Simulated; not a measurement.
# Al2OK2Tl2, a composed functional: a self-consistent calculation at fixed positions

Program: an electronic-structure code (development build), plane waves with its own PAW datasets. The cell is a known structure type with other elements put in, at an estimated volume. It was generated, and needn't be a real material.

## Input

Lengths are in Å, energies in eV and positions fractional. Keys for the starting density, mixing and convergence are left out.

```yaml
crystal:
  lattice:
    - [2.794508, 4.840227, 0.0]
    - [-2.794508, 4.840227, 0.0]
    - [0.0, 0.0, 7.534748]
  atoms:
    - { symbol: Al, position: [0.0, 0.0, 0.28] }
    - { symbol: Al, position: [0.0, 0.0, 0.72] }
    - { symbol: O, position: [0.0, 0.0, 0.5] }
    - { symbol: K, position: [0.3333, 0.3334, 0.5] }
    - { symbol: K, position: [0.6667, 0.6666, 0.5] }
    - { symbol: Tl, position: [0.3333, 0.3334, 0.0] }
    - { symbol: Tl, position: [0.6667, 0.6666, 0.0] }
kpoints:
  mp_grid: { grid: [2, 2, 2], shift: [0, 0, 0] }
magnetization:
  spin_polarized: false
scf:
  occupations: { method: fermi_dirac, width: 0.1169 }
hamiltonian:
  pseudopotentials: { kind: paw }
  xc:
    exchange: pbe
    correlation: pbe
    exx: [{ coeff: 0.387, omega: 0.914 }, { coeff: 0.134 }]
basis:
  ecutwfc: 420
```

## Result

The hybrid ran on the mesh above. Its free energy and density were then corrected to a 4×4×3 mesh, by adding the change that a PBE run showed between the two meshes.

- Free energy: -27614.9297 eV per cell, -3944.9900 eV per atom (its zero depends on the PAW datasets)
- Valence electrons: 56
- k-points at the start of the run: 6
- Spin: not polarised

Electrons near each atom are the smooth valence density's integral over a sphere (radii in Å: Al 1.40, O 0.95, K 1.40, Tl 1.40). The spheres may overlap, only waves up to 11 Å⁻¹ are summed, and the values aren't ionic charges.

| Atom | Electrons |
|---|---|
| Al 1 | 2.70 |
| Al 2 | 2.70 |
| O 3 | 5.91 |
| K 4 | 7.85 |
| K 5 | 7.85 |
| Tl 6 | 11.19 |
| Tl 7 | 11.19 |

Long-wave Fourier components of the smooth valence density, as its integral over the cell times exp(-iG·r), in electrons:

| h k l | d, Å | Re | Im |
|---|---|---|---|
| 0 0 1 | 7.535 | 0.98 | 0.00 |
| 0 1 0 | 4.840 | -8.25 | 0.00 |
| 1 0 0 | 4.840 | -8.23 | 0.00 |
| 1 1 0 | 4.840 | -8.23 | 0.00 |
| 0 1 1 | 4.072 | -8.38 | 0.00 |
| 0 1 -1 | 4.072 | -8.38 | 0.00 |
| 1 0 1 | 4.072 | -8.39 | 0.00 |
| 1 0 -1 | 4.072 | -8.39 | 0.00 |
| 1 1 1 | 4.072 | -8.39 | 0.00 |
| 1 1 -1 | 4.072 | -8.39 | 0.00 |
| 0 0 2 | 3.767 | 31.7 | 0.00 |
| 0 1 2 | 2.973 | -8.01 | 0.00 |
| 0 1 -2 | 2.973 | -8.01 | 0.00 |
| 1 0 2 | 2.973 | -8.00 | 0.00 |

This state isn't known to be the ground state.
